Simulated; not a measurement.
# Cu2Hg4Ti2, PBE: a self-consistent calculation at fixed positions

Program: an electronic-structure code (development build), plane waves with its own PAW datasets. The cell is disordered. It was generated, and needn't be a real material.

## Input

Lengths are in Å, energies in eV and positions fractional. Keys for the starting density, mixing and convergence are left out.

```yaml
crystal:
  lattice:
    - [4.295149, -0.781396, -0.394815]
    - [1.114269, 5.024407, -0.698088]
    - [0.335808, 0.749115, 5.540432]
  atoms:
    - { symbol: Cu, position: [0.368594, 0.871549, 0.593138] }
    - { symbol: Cu, position: [0.998194, 0.66749, 0.866276] }
    - { symbol: Hg, position: [0.054511, 0.582381, 0.307303] }
    - { symbol: Hg, position: [0.86094, 0.0759, 0.651482] }
    - { symbol: Hg, position: [0.572691, 0.448879, 0.464095] }
    - { symbol: Hg, position: [0.061526, 0.158262, 0.114752] }
    - { symbol: Ti, position: [0.537578, 0.381911, 0.955718] }
    - { symbol: Ti, position: [0.580467, 0.882952, 0.161778] }
kpoints:
  mp_grid: { grid: [4, 4, 3], shift: [0.5, 0.0, 0.0] }
magnetization:
  spin_polarized: false
scf:
  occupations: { method: fermi_dirac }
  lower_state_search: "off"
hamiltonian:
  pseudopotentials: { kind: paw }
  xc: pbe
basis:
  ecutwfc: 420
```

## Result

- Free energy: -73496.9144 eV per cell, -9187.1143 eV per atom (its zero depends on the PAW datasets)
- Energy extrapolated to zero smearing: -73496.7984 eV per cell
- Valence electrons: 142
- k-points at the start of the run: 24
- Spin: not polarised

Electrons near each atom are the smooth valence density's integral over a sphere (radii in Å: Cu 1.40, Hg 1.40, Ti 1.40). The spheres may overlap, only waves up to 11 Å⁻¹ are summed, and the values aren't ionic charges.

| Atom | Electrons |
|---|---|
| Cu 1 | 18.88 |
| Cu 2 | 18.76 |
| Hg 3 | 19.24 |
| Hg 4 | 19.04 |
| Hg 5 | 19.23 |
| Hg 6 | 19.10 |
| Ti 7 | 11.05 |
| Ti 8 | 11.08 |

Long-wave Fourier components of the smooth valence density, as its integral over the cell times exp(-iG·r), in electrons:

| h k l | d, Å | Re | Im |
|---|---|---|---|
| 0 0 1 | 5.592 | -7.64 | -0.53 |
| 0 1 0 | 5.187 | -3.03 | 8.52 |
| 1 0 0 | 4.371 | 13.6 | 2.47 |
| 0 1 1 | 3.826 | -7.75 | 7.22 |
| 0 1 -1 | 3.780 | 6.44 | -19.7 |
| 1 0 -1 | 3.539 | 26.2 | 0.15 |
| 1 1 0 | 3.429 | 12.4 | 0.32 |
| 1 0 1 | 3.356 | 13.5 | -1.79 |
| 1 -1 0 | 3.263 | -10.4 | -3.69 |
| 1 1 -1 | 2.970 | -10.1 | -5.98 |
| 1 -1 -1 | 2.879 | 3.77 | 2.35 |
| 1 1 1 | 2.879 | -23.8 | 24.2 |
| 0 0 2 | 2.796 | 6.20 | -11.5 |
| 1 -1 1 | 2.760 | 18.9 | -8.28 |

This state isn't known to be the ground state.
